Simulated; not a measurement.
# RuNLi, a composed functional: a self-consistent calculation at fixed positions

Program: an electronic-structure code (development build), plane waves with its own PAW datasets. The cell is a known structure type with other elements put in, at an estimated volume. It was generated, and needn't be a real material.

## Input

Lengths are in Å, energies in eV and positions fractional. Keys for the starting density, mixing and convergence are left out.

```yaml
crystal:
  lattice:
    - [1.939272, 3.358914, 0.0]
    - [-1.939272, 3.358914, 0.0]
    - [0.0, 0.0, 3.653552]
  atoms:
    - { symbol: Ru, position: [0.6667, 0.6666, 0.0] }
    - { symbol: "N", position: [0.6667, 0.6666, 0.5] }
    - { symbol: Li, position: [0.0, 0.0, 0.5] }
kpoints:
  mp_grid: { grid: [4, 4, 3], shift: [0, 0, 0] }
magnetization:
  spin_polarized: false
scf:
  occupations: { method: gaussian, width: 0.0334 }
hamiltonian:
  pseudopotentials: { kind: paw }
  xc: { preset: r2scan0, exx: 0.162 }
basis:
  ecutwfc: 500
```

## Result

The hybrid ran on the mesh above. Its free energy and density were then corrected to a 5×5×5 mesh, by adding the change that an r2SCAN run showed between the two meshes.

- Free energy: -6478.2617 eV per cell, -2159.4206 eV per atom (its zero depends on the PAW datasets)
- Valence electrons: 24
- k-points at the start of the run: 14
- Spin: not polarised

Electrons near each atom are the smooth valence density's integral over a sphere (radii in Å: Ru 1.40, N 1.02, Li 1.40). The spheres may overlap, only waves up to 11 Å⁻¹ are summed, and the values aren't ionic charges.

| Atom | Electrons |
|---|---|
| Ru 1 | 15.58 |
| N 2 | 5.07 |
| Li 3 | 2.84 |

Long-wave Fourier components of the smooth valence density, as its integral over the cell times exp(-iG·r), in electrons:

| h k l | d, Å | Re | Im |
|---|---|---|---|
| 0 0 1 | 3.654 | 5.37 | 0.00 |
| 0 1 0 | 3.359 | -5.11 | 12.2 |
| 1 0 0 | 3.359 | -5.10 | 12.2 |
| 1 1 0 | 3.359 | -5.10 | -12.2 |
| 0 1 1 | 2.473 | -4.18 | 4.38 |
| 0 1 -1 | 2.473 | -4.18 | 4.38 |
| 1 0 1 | 2.473 | -4.18 | 4.38 |
| 1 0 -1 | 2.473 | -4.18 | 4.38 |
| 1 1 1 | 2.473 | -4.18 | -4.38 |
| 1 1 -1 | 2.473 | -4.18 | -4.38 |
| 1 -1 0 | 1.939 | 8.84 | 0.00 |
| 1 2 0 | 1.939 | 8.84 | 0.00 |
| 2 1 0 | 1.939 | 8.84 | 0.00 |
| 0 0 2 | 1.827 | 8.21 | 0.00 |

This state isn't known to be the ground state.
